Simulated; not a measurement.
# Au8Ga16Rh, r2SCAN: a self-consistent calculation at fixed positions

Program: an electronic-structure code (development build), plane waves with its own PAW datasets. The cell is a crystal's, with a point defect. It was generated, and needn't be a real material.

## Input

Lengths are in Å, energies in eV and positions fractional. Keys for the starting density, mixing and convergence are left out.

```yaml
crystal:
  lattice:
    - [-0.090873, 6.149629, 6.128834]
    - [9.304167, -3.161885, -0.049239]
    - [6.150114, 6.165778, -0.107023]
  atoms:
    - { symbol: Au, position: [0.983369, 0.998632, 0.989813] }
    - { symbol: Au, position: [0.994123, 0.974767, 0.527063] }
    - { symbol: Au, position: [0.491276, 0.478155, 0.251254] }
    - { symbol: Au, position: [0.519814, 0.513333, 0.712514] }
    - { symbol: Au, position: [0.456453, 0.958053, 0.05966] }
    - { symbol: Au, position: [0.498301, 0.014312, 0.50721] }
    - { symbol: Au, position: [0.968023, 0.470448, 0.294065] }
    - { symbol: Au, position: [0.960299, 0.468774, 0.788576] }
    - { symbol: Ga, position: [0.225104, 0.130631, 0.044636] }
    - { symbol: Ga, position: [0.24714, 0.098148, 0.603875] }
    - { symbol: Ga, position: [0.725976, 0.625083, 0.313485] }
    - { symbol: Ga, position: [0.773809, 0.629507, 0.804698] }
    - { symbol: Ga, position: [0.756951, 0.091484, 0.067604] }
    - { symbol: Ga, position: [0.729713, 0.098787, 0.594898] }
    - { symbol: Ga, position: [0.264574, 0.62851, 0.291719] }
    - { symbol: Ga, position: [0.238818, 0.622312, 0.818332] }
    - { symbol: Ga, position: [0.717749, 0.334741, 0.226898] }
    - { symbol: Ga, position: [0.768515, 0.398984, 0.674258] }
    - { symbol: Ga, position: [0.249656, 0.889213, 0.420343] }
    - { symbol: Ga, position: [0.236173, 0.858719, 0.924382] }
    - { symbol: Ga, position: [0.23066, 0.388794, 0.192236] }
    - { symbol: Ga, position: [0.271004, 0.393892, 0.686448] }
    - { symbol: Ga, position: [0.77933, 0.888885, 0.410143] }
    - { symbol: Ga, position: [0.73514, 0.870422, 0.954175] }
    - { symbol: Rh, position: [0.964236, 0.160518, 0.743668] }
kpoints:
  mp_grid: { grid: [3, 3, 3], shift: [0.0, 0.0, 0.0] }
magnetization:
  spin_polarized: false
scf:
  occupations: { method: tetrahedron }
  lower_state_search: "off"
hamiltonian:
  pseudopotentials: { kind: paw }
  xc: r2scan
basis:
  ecutwfc: 500
```

## Result

- Free energy: -172365.1989 eV per cell, -6894.6080 eV per atom (its zero depends on the PAW datasets)
- Valence electrons: 377
- k-points at the start of the run: 14
- Spin: not polarised

Electrons near each atom are the smooth valence density's integral over a sphere (radii in Å: Au 1.40, Ga 1.40, Rh 1.40). The spheres may overlap, only waves up to 11 Å⁻¹ are summed, and the values aren't ionic charges.

| Atom | Electrons |
|---|---|
| Au 1 | 18.67 |
| Au 2 | 18.05 |
| Au 3 | 17.99 |
| Au 4 | 18.08 |
| Au 5 | 18.11 |
| Au 6 | 18.17 |
| Au 7 | 18.06 |
| Au 8 | 18.04 |
| Ga 9 | 11.90 |
| Ga 10 | 12.30 |
| Ga 11 | 12.06 |
| Ga 12 | 12.04 |
| Ga 13 | 12.70 |
| Ga 14 | 11.97 |
| Ga 15 | 12.05 |
| Ga 16 | 11.84 |
| Ga 17 | 12.18 |
| Ga 18 | 12.08 |
| Ga 19 | 12.11 |
| Ga 20 | 12.00 |
| Ga 21 | 11.94 |
| Ga 22 | 12.15 |
| Ga 23 | 11.96 |
| Ga 24 | 12.58 |
| Rh 25 | 17.27 |

Long-wave Fourier components of the smooth valence density, as its integral over the cell times exp(-iG·r), in electrons:

| h k l | d, Å | Re | Im |
|---|---|---|---|
| 0 1 1 | 7.485 | 17.3 | 12.9 |
| 1 0 1 | 7.404 | 3.82 | 19.9 |
| 0 1 0 | 7.184 | 12.2 | -9.00 |
| 1 -1 0 | 7.178 | 7.02 | 12.9 |
| 1 0 0 | 6.183 | 16.3 | 9.24 |
| 0 0 1 | 5.736 | -4.47 | 13.7 |
| 1 1 1 | 5.606 | 13.8 | 6.44 |
| 1 -1 1 | 4.800 | -4.37 | 23.8 |
| 0 2 1 | 4.764 | 12.4 | 1.84 |
| 1 -2 0 | 4.410 | -7.55 | 6.11 |
| 1 1 2 | 4.353 | -9.67 | 8.90 |
| 1 -1 -1 | 4.219 | 4.20 | 3.02 |
| 1 -2 -1 | 4.215 | 20.5 | 24.4 |
| 2 -1 1 | 4.172 | -0.21 | 0.28 |

This state isn't known to be the ground state.
